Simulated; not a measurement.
# Ho2As2, PBE: a self-consistent calculation at fixed positions

Program: an electronic-structure code (development build), plane waves with its own PAW datasets. The cell is a known structure type with other elements put in, at an estimated volume. It was generated, and needn't be a real material.

## Input

Lengths are in Å, energies in eV and positions fractional. Keys for the starting density, mixing and convergence are left out.

```yaml
crystal:
  lattice:
    - [5.82683563, 2.91341782, 2.91341782]
    - [2.91341782, 5.82683563, 2.91341782]
    - [2.91341782, 2.91341782, 5.82683563]
  symmetry: { detect: false, time_reversal: true }
  atoms:
    - { symbol: Ho, position: [0.0, 0.0, 0.0], spin: 4.0 }
    - { symbol: Ho, position: [0.5, 0.5, 0.5], spin: -4.0 }
    - { symbol: As, position: [0.25, 0.25, 0.25] }
    - { symbol: As, position: [0.75, 0.75, 0.75] }
kpoints:
  mp_grid: { grid: [5, 5, 5], shift: [0.5, 0.5, 0.5] }
magnetization:
  spin_polarized: true
scf:
  occupations: { method: fermi_dirac }
  lower_state_search: "off"
hamiltonian:
  pseudopotentials: { kind: paw }
  xc: pbe
basis:
  ecutwfc: 420
```

## Result

- Free energy: -32356.4430 eV per cell, -8089.1108 eV per atom (its zero depends on the PAW datasets)
- Energy extrapolated to zero smearing: -32356.3837 eV per cell
- Valence electrons: 72
- k-points at the start of the run: 63
- Spin: collinear
- Total spin moment of the cell: about 0.0 μB

Electrons near each atom are the smooth valence density's integral over a sphere (radii in Å: Ho 1.40, As 1.40). The spheres may overlap, only waves up to 11 Å⁻¹ are summed, and the values aren't ionic charges. The spin moments are the program's own, from other spheres that don't overlap.

| Atom | Electrons | Spin moment, μB |
|---|---|---|
| Ho 1 | 18.84 | 3.74 |
| Ho 2 | 18.84 | -3.74 |
| As 3 | 14.24 | 0.00 |
| As 4 | 14.24 | 0.00 |

Long-wave Fourier components of the smooth valence density, as its integral over the cell times exp(-iG·r), in electrons:

| h k l | d, Å | Re | Im |
|---|---|---|---|
| 2 2 2 | 3.364 | 7.18 | 0.00 |
| 1 0 1 | 3.364 | 7.17 | 0.00 |
| 0 1 1 | 3.364 | 7.17 | 0.00 |
| 1 1 0 | 3.364 | 7.17 | 0.00 |
| 1 2 1 | 2.913 | 46.2 | 0.00 |
| 2 1 1 | 2.913 | 46.2 | 0.00 |
| 1 1 2 | 2.913 | 46.2 | 0.00 |
| 3 2 3 | 2.060 | 33.9 | 0.00 |
| 2 3 3 | 2.060 | 33.9 | 0.00 |
| 3 3 2 | 2.060 | 33.9 | 0.00 |
| 0 1 -1 | 2.060 | 33.9 | 0.00 |
| 1 -1 0 | 2.060 | 33.9 | 0.00 |
| 1 0 -1 | 2.060 | 33.9 | 0.00 |
| 4 3 3 | 1.757 | 3.44 | 0.00 |

This state isn't known to be the ground state. An open f shell has many self-consistent states, and a run often ends in a higher one.
